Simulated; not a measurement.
# O4Hg2Sm2, a composed functional +U: a self-consistent calculation at fixed positions

Program: an electronic-structure code (development build), plane waves with its own PAW datasets. The cell is a known structure type with other elements put in, then strained and with its atoms displaced. It was generated, and needn't be a real material.

## Input

Lengths are in Å, energies in eV and positions fractional. Keys for the starting density, mixing and convergence are left out.

```yaml
crystal:
  lattice:
    - [1.683829, 2.84361, 0.07333]
    - [-1.674204, 2.838053, 0.123705]
    - [-0.189563, 0.428082, 12.484196]
  atoms:
    - { symbol: O, position: [0.348408, 0.340837, 0.427953] }
    - { symbol: O, position: [0.681326, 0.678034, 0.928973] }
    - { symbol: O, position: [0.34459, 0.299593, 0.066768] }
    - { symbol: O, position: [0.713362, 0.606938, 0.569714] }
    - { symbol: Hg, position: [0.674819, 0.676477, 0.252202] }
    - { symbol: Hg, position: [0.286372, 0.350998, 0.752192] }
    - { symbol: Sm, position: [0.972345, 0.999424, 0.498164] }
    - { symbol: Sm, position: [0.999899, 0.012369, 0.995874] }
kpoints:
  mp_grid: { grid: [6, 6, 2], shift: [0.0, 0.0, 0.5] }
magnetization:
  spin_polarized: false
scf:
  occupations: { method: fermi_dirac }
hamiltonian:
  pseudopotentials: { kind: paw }
  xc: { exchange: slater, correlation: pbe }
  hubbard:
    projectors: all-electron-ortho-atomic
    sites: [{ species: Sm, l: f, u: 3.58, j: 0.92 }]
basis:
  ecutwfc: 420
```

## Result

- Free energy: -44993.0057 eV per cell, -5624.1257 eV per atom (its zero depends on the PAW datasets)
- Energy extrapolated to zero smearing: -44992.8473 eV per cell
- Valence electrons: 96
- k-points at the start of the run: 36
- Spin: not polarised

Electrons near each atom are the smooth valence density's integral over a sphere (radii in Å: O 0.95, Hg 1.40, Sm 1.40). The spheres may overlap, only waves up to 11 Å⁻¹ are summed, and the values aren't ionic charges.

| Atom | Electrons |
|---|---|
| O 1 | 5.70 |
| O 2 | 5.72 |
| O 3 | 5.69 |
| O 4 | 5.71 |
| Hg 5 | 18.43 |
| Hg 6 | 18.44 |
| Sm 7 | 14.61 |
| Sm 8 | 14.57 |

Eigenvalues of the Hubbard occupation matrices (for one spin):

- Sm 7 4f: 0.03 0.03 0.07 0.15 0.64 0.77 0.94
- Sm 8 4f: 0.03 0.03 0.07 0.18 0.66 0.73 0.94

Long-wave Fourier components of the smooth valence density, as its integral over the cell times exp(-iG·r), in electrons:

| h k l | d, Å | Re | Im |
|---|---|---|---|
| 0 0 1 | 12.458 | 0.06 | 0.28 |
| 0 0 2 | 6.229 | 5.89 | 2.28 |
| 0 0 3 | 4.152 | 0.35 | 0.54 |
| 0 0 4 | 3.114 | 40.4 | -0.20 |
| 1 0 0 | 2.895 | 0.46 | 1.47 |
| 0 1 0 | 2.883 | -4.97 | -0.73 |
| 0 1 1 | 2.847 | 16.4 | -2.67 |
| 1 1 0 | 2.836 | -7.51 | 0.45 |
| 1 0 1 | 2.825 | 15.2 | 1.62 |
| 1 0 -1 | 2.814 | -16.1 | -5.73 |
| 1 1 1 | 2.807 | -13.9 | -2.46 |
| 0 1 -1 | 2.771 | -11.7 | 1.92 |
| 1 1 -1 | 2.725 | 10.2 | -1.01 |
| 0 1 2 | 2.679 | 20.4 | -1.86 |

This state isn't known to be the ground state.
